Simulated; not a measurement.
# Be2Tl2, r2SCAN: a self-consistent calculation at fixed positions

Program: an electronic-structure code (development build), plane waves with its own PAW datasets. The cell is a known structure type with other elements put in, at an estimated volume. It was generated, and needn't be a real material.

## Input

Lengths are in Å, energies in eV and positions fractional. Keys for the starting density, mixing and convergence are left out.

```yaml
crystal:
  lattice:
    - [3.856287, 0.0, 0.0]
    - [1.928144, -5.179603, 0.0]
    - [0.0, 0.0, -3.986183]
  atoms:
    - { symbol: Be, position: [0.398, 0.204, 0.75] }
    - { symbol: Be, position: [0.602, 0.796, 0.25] }
    - { symbol: Tl, position: [0.145, 0.71, 0.75] }
    - { symbol: Tl, position: [0.855, 0.29, 0.25] }
kpoints:
  mp_grid: { grid: [5, 4, 5], shift: [0.5, 0.5, 0.0] }
magnetization:
  spin_polarized: false
scf:
  occupations: { method: fermi_dirac }
  lower_state_search: "off"
hamiltonian:
  pseudopotentials: { kind: paw }
  xc: r2scan
basis:
  ecutwfc: 500
```

## Result

- Free energy: -23100.8725 eV per cell, -5775.2181 eV per atom (its zero depends on the PAW datasets)
- Energy extrapolated to zero smearing: -23100.8516 eV per cell
- Valence electrons: 30
- k-points at the start of the run: 30
- Spin: not polarised

Electrons near each atom are the smooth valence density's integral over a sphere (radii in Å: Be 1.31, Tl 1.40). The spheres may overlap, only waves up to 11 Å⁻¹ are summed, and the values aren't ionic charges.

| Atom | Electrons |
|---|---|
| Be 1 | 1.42 |
| Be 2 | 1.42 |
| Tl 3 | 11.34 |
| Tl 4 | 11.34 |

Long-wave Fourier components of the smooth valence density, as its integral over the cell times exp(-iG·r), in electrons:

| h k l | d, Å | Re | Im |
|---|---|---|---|
| 0 1 0 | 5.180 | -4.40 | 0.00 |
| 1 0 0 | 3.614 | 8.87 | 0.00 |
| 1 1 0 | 3.614 | 8.87 | 0.00 |
| 0 1 1 | 3.159 | -13.1 | 0.00 |
| 0 1 -1 | 3.159 | 13.1 | 0.00 |
| 1 0 1 | 2.677 | 9.88 | 0.00 |
| 1 0 -1 | 2.677 | -9.88 | 0.00 |
| 1 1 1 | 2.677 | -9.89 | 0.00 |
| 1 1 -1 | 2.677 | 9.89 | 0.00 |
| 0 2 0 | 2.590 | -10.5 | 0.00 |
| 1 2 0 | 2.572 | -10.3 | 0.00 |
| 1 -1 0 | 2.572 | -10.3 | 0.00 |
| 0 2 1 | 2.172 | 4.22 | 0.00 |
| 0 2 -1 | 2.172 | -4.22 | 0.00 |

This state isn't known to be the ground state.
